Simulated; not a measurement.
# Nd2NiO4, a composed functional: a self-consistent calculation at fixed positions

Program: an electronic-structure code (development build), plane waves with its own PAW datasets. The cell matches entry 1517786 of the Crystallography Open Database, at 1.050 times its volume per atom.

## Input

Lengths are in Å, energies in eV and positions fractional. Keys for the starting density, mixing and convergence are left out.

```yaml
crystal:
  lattice:
    - [0.0, 3.917108, 0.0]
    - [3.917108, 0.0, 0.0]
    - [1.958554, 1.958554, -6.207]
  atoms:
    - { symbol: Nd, position: [0.3612, 0.3612, 0.2776] }
    - { symbol: Nd, position: [0.6388, 0.6388, 0.7224] }
    - { symbol: Ni, position: [0.0, 0.0, 0.0] }
    - { symbol: O, position: [0.5, 0.0, 0.0] }
    - { symbol: O, position: [0.0, 0.5, 0.0] }
    - { symbol: O, position: [0.185, 0.185, 0.63] }
    - { symbol: O, position: [0.815, 0.815, 0.37] }
kpoints:
  mp_grid: { grid: [5, 5, 3], shift: [0.0, 0.0, 0.5] }
magnetization:
  spin_polarized: false
scf:
  occupations: { method: fermi_dirac }
  lower_state_search: "off"
hamiltonian:
  pseudopotentials: { kind: paw }
  xc: { exchange: { pbe: 0.71, rpw86: 0.29 }, correlation: vwn5 }
basis:
  ecutwfc: 420
```

## Result

- Free energy: -23026.5364 eV per cell, -3289.5052 eV per atom (its zero depends on the PAW datasets)
- Energy extrapolated to zero smearing: -23026.0299 eV per cell
- Valence electrons: 70
- k-points at the start of the run: 24
- Spin: not polarised

Electrons near each atom are the smooth valence density's integral over a sphere (radii in Å: Nd 1.40, Ni 1.38, O 0.95). The spheres may overlap, only waves up to 11 Å⁻¹ are summed, and the values aren't ionic charges.

| Atom | Electrons |
|---|---|
| Nd 1 | 11.54 |
| Nd 2 | 11.54 |
| Ni 3 | 18.06 |
| O 4 | 5.73 |
| O 5 | 5.73 |
| O 6 | 5.64 |
| O 7 | 5.64 |

Long-wave Fourier components of the smooth valence density, as its integral over the cell times exp(-iG·r), in electrons:

| h k l | d, Å | Re | Im |
|---|---|---|---|
| 0 0 1 | 6.207 | 16.3 | 0.00 |
| 0 1 0 | 3.736 | 8.15 | 0.00 |
| 0 1 1 | 3.736 | 8.15 | 0.00 |
| 1 0 0 | 3.736 | 8.15 | 0.00 |
| 1 0 1 | 3.736 | 8.15 | 0.00 |
| 0 0 2 | 3.103 | 9.60 | 0.00 |
| 0 1 2 | 2.845 | 15.5 | 0.00 |
| 0 1 -1 | 2.845 | 15.5 | 0.00 |
| 1 0 2 | 2.845 | 15.5 | 0.00 |
| 1 0 -1 | 2.845 | 15.5 | 0.00 |
| 1 1 1 | 2.770 | 25.0 | 0.00 |
| 1 -1 0 | 2.770 | 25.0 | 0.00 |
| 1 1 0 | 2.529 | -2.89 | 0.00 |
| 1 1 2 | 2.529 | -2.89 | 0.00 |

A later search on this cell and these settings reached a state 1.9 meV per atom lower, so the state above isn't the ground state.
